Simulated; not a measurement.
# Sr2InTaF6, PBE: a self-consistent calculation at fixed positions

Program: an electronic-structure code (development build), plane waves with its own PAW datasets. The cell is a known structure type with other elements put in, then strained and with its atoms displaced. It was generated, and needn't be a real material.

## Input

Lengths are in Å, energies in eV and positions fractional. Keys for the starting density, mixing and convergence are left out.

```yaml
crystal:
  lattice:
    - [-3.032265, 3.027524, 4.266267]
    - [3.014556, -3.024788, 4.261292]
    - [3.031733, 3.024255, -4.26433]
  atoms:
    - { symbol: Sr, position: [0.244004, 0.773108, 0.551426] }
    - { symbol: Sr, position: [0.781059, 0.285297, 0.529341] }
    - { symbol: In, position: [0.000449, 0.965547, 0.969538] }
    - { symbol: Ta, position: [0.501756, 0.484733, 0.011594] }
    - { symbol: F, position: [0.259143, 0.277323, 0.00895] }
    - { symbol: F, position: [0.687234, 0.662537, 0.909348] }
    - { symbol: F, position: [0.144128, 0.251695, 0.484315] }
    - { symbol: F, position: [0.291032, 0.744692, 0.972957] }
    - { symbol: F, position: [0.751656, 0.793059, 0.502635] }
    - { symbol: F, position: [0.715211, 0.206267, 0.993319] }
kpoints:
  mp_grid: { grid: [4, 4, 4], shift: [0.5, 0.5, 0.5] }
magnetization:
  spin_polarized: false
scf:
  occupations: { method: fermi_dirac }
  lower_state_search: "off"
hamiltonian:
  pseudopotentials: { kind: paw }
  xc: pbe
basis:
  ecutwfc: 420
```

## Result

- Free energy: -27470.7471 eV per cell, -2747.0747 eV per atom (its zero depends on the PAW datasets)
- Energy extrapolated to zero smearing: -27470.5809 eV per cell
- Valence electrons: 88
- k-points at the start of the run: 32
- Spin: not polarised

Electrons near each atom are the smooth valence density's integral over a sphere (radii in Å: Sr 1.40, In 1.40, Ta 1.40, F 0.96). The spheres may overlap, only waves up to 11 Å⁻¹ are summed, and the values aren't ionic charges.

| Atom | Electrons |
|---|---|
| Sr 1 | 8.03 |
| Sr 2 | 8.06 |
| In 3 | 11.70 |
| Ta 4 | 11.66 |
| F 5 | 6.79 |
| F 6 | 6.75 |
| F 7 | 6.72 |
| F 8 | 6.77 |
| F 9 | 6.76 |
| F 10 | 6.74 |

Long-wave Fourier components of the smooth valence density, as its integral over the cell times exp(-iG·r), in electrons:

| h k l | d, Å | Re | Im |
|---|---|---|---|
| 1 0 -1 | 4.938 | -8.24 | -3.57 |
| 1 0 0 | 4.937 | 0.39 | 0.91 |
| 0 1 -1 | 4.934 | 3.00 | -0.90 |
| 0 1 0 | 4.926 | -1.49 | 0.50 |
| 1 -1 0 | 4.278 | 16.5 | 2.77 |
| 0 0 1 | 4.277 | 17.3 | 8.13 |
| 1 1 -1 | 4.264 | 16.9 | 2.59 |
| 1 -1 1 | 3.026 | 13.6 | -4.75 |
| 2 0 -1 | 3.023 | 10.1 | 5.26 |
| 1 -1 -1 | 3.023 | 11.6 | -4.25 |
| 1 1 -2 | 3.022 | 11.2 | 2.33 |
| 1 1 0 | 3.018 | 14.9 | -3.93 |
| 0 2 -1 | 3.016 | 13.0 | -4.06 |
| 2 -1 0 | 2.581 | 5.72 | 1.98 |

This state isn't known to be the ground state.
